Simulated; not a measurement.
# BiPb3, PBE: a self-consistent calculation at fixed positions

Program: an electronic-structure code (development build), plane waves with its own PAW datasets. The cell is a known structure type with other elements put in, then strained and with its atoms displaced. It was generated, and needn't be a real material.

## Input

Lengths are in Å, energies in eV and positions fractional. Keys for the starting density, mixing and convergence are left out.

```yaml
crystal:
  lattice:
    - [4.826454, -0.046219, 0.025489]
    - [-0.046219, 4.884218, -0.012255]
    - [0.025489, -0.012255, 4.92652]
  atoms:
    - { symbol: Bi, position: [0.032972, 0.048244, 0.076266] }
    - { symbol: Pb, position: [0.988686, 0.533575, 0.423376] }
    - { symbol: Pb, position: [0.42764, 0.01984, 0.501513] }
    - { symbol: Pb, position: [0.485058, 0.517986, 0.023968] }
kpoints:
  mp_grid: { grid: [4, 4, 4], shift: [0.0, 0.5, 0.0] }
magnetization:
  spin_polarized: false
scf:
  occupations: { method: fermi_dirac }
  lower_state_search: "off"
hamiltonian:
  pseudopotentials: { kind: paw }
  xc: pbe
basis:
  ecutwfc: 420
```

## Result

- Free energy: -48114.5571 eV per cell, -12028.6393 eV per atom (its zero depends on the PAW datasets)
- Energy extrapolated to zero smearing: -48114.5227 eV per cell
- Valence electrons: 57
- k-points at the start of the run: 32
- Spin: not polarised

Electrons near each atom are the smooth valence density's integral over a sphere (radii in Å: Bi 1.40, Pb 1.40). The spheres may overlap, only waves up to 11 Å⁻¹ are summed, and the values aren't ionic charges.

| Atom | Electrons |
|---|---|
| Bi 1 | 12.94 |
| Pb 2 | 12.12 |
| Pb 3 | 12.06 |
| Pb 4 | 12.03 |

Long-wave Fourier components of the smooth valence density, as its integral over the cell times exp(-iG·r), in electrons:

| h k l | d, Å | Re | Im |
|---|---|---|---|
| 0 0 1 | 4.926 | 0.53 | -11.8 |
| 0 1 0 | 4.883 | 0.41 | -1.28 |
| 1 0 0 | 4.826 | 1.61 | -7.24 |
| 0 1 -1 | 3.477 | -1.50 | -3.22 |
| 1 -1 0 | 3.466 | 2.03 | -4.44 |
| 1 0 1 | 3.465 | -1.08 | -6.10 |
| 0 1 1 | 3.460 | -2.02 | -0.75 |
| 1 0 -1 | 3.429 | 0.28 | 7.55 |
| 1 1 0 | 3.400 | -0.09 | -6.07 |
| 1 -1 1 | 2.849 | 25.0 | 6.28 |
| 1 -1 -1 | 2.820 | 25.3 | 8.93 |
| 1 1 1 | 2.804 | 23.9 | -2.78 |
| 1 1 -1 | 2.793 | 26.2 | -1.04 |
| 0 0 2 | 2.463 | 18.4 | -2.06 |

This state isn't known to be the ground state.
